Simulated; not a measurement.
# NCH5, B3LYP5: a self-consistent calculation at fixed positions

Program: an electronic-structure code (development build), plane waves with its own PAW datasets. The system is an isolated atom, molecule or cluster in a periodic box.

## Input

Lengths are in Å, energies in eV and positions fractional. Keys for the starting density, mixing and convergence are left out.

```yaml
crystal:
  lattice:
    - [11.597642, 0.0, 0.0]
    - [0.0, 10.944725, 0.0]
    - [0.0, 0.0, 11.039028]
  atoms:
    - { symbol: "N", position: [0.550633696, 0.574711273, 0.500730375] }
    - { symbol: C, position: [0.441564807, 0.507356377, 0.485663271] }
    - { symbol: H, position: [0.558363781, 0.590276692, 0.593776864] }
    - { symbol: H, position: [0.613343073, 0.5120131, 0.476717962] }
    - { symbol: H, position: [0.386656927, 0.518584275, 0.564101911] }
    - { symbol: H, position: [0.459199137, 0.409723308, 0.479316731] }
    - { symbol: H, position: [0.394497774, 0.537265595, 0.406223136] }
kpoints:
  mp_grid: { grid: [1, 1, 1], shift: [0, 0, 0] }
magnetization:
  spin_polarized: false
scf:
  occupations: { method: fixed }
hamiltonian:
  pseudopotentials: { kind: paw }
  xc: b3lyp5
basis:
  ecutwfc: 420
```

## Result

- Free energy: -717.2255 eV per cell, -102.4608 eV per atom (its zero depends on the PAW datasets)
- Valence electrons: 14
- k-points at the start of the run: 1
- Spin: not polarised

Electrons near each atom are the smooth valence density's integral over a sphere (radii in Å: N 1.02, C 1.06, H 0.66). The spheres may overlap, only waves up to 11 Å⁻¹ are summed, and the values aren't ionic charges.

| Atom | Electrons |
|---|---|
| N 1 | 5.41 |
| C 2 | 4.70 |
| H 3 | 0.92 |
| H 4 | 0.94 |
| H 5 | 0.90 |
| H 6 | 0.89 |
| H 7 | 0.90 |

Long-wave Fourier components of the smooth valence density, as its integral over the cell times exp(-iG·r), in electrons:

| h k l | d, Å | Re | Im |
|---|---|---|---|
| 1 0 0 | 11.598 | -12.3 | -0.35 |
| 0 0 1 | 11.039 | -13.1 | -0.30 |
| 0 1 0 | 10.945 | -12.6 | 2.90 |
| 1 0 1 | 7.996 | 11.3 | 0.48 |
| 1 0 -1 | 7.996 | 11.9 | 0.00 |
| 1 1 0 | 7.960 | 10.2 | -2.06 |
| 1 -1 0 | 7.960 | 11.9 | 3.09 |
| 0 1 1 | 7.772 | 11.6 | -2.39 |
| 0 1 -1 | 7.772 | 12.0 | -3.00 |
| 1 1 1 | 6.457 | -9.14 | 1.66 |
| 1 1 -1 | 6.457 | -10.0 | 2.35 |
| 1 -1 1 | 6.457 | -11.1 | -2.96 |
| 1 -1 -1 | 6.457 | -11.3 | -2.64 |
| 2 0 0 | 5.799 | 8.13 | 0.34 |

This state isn't known to be the ground state.
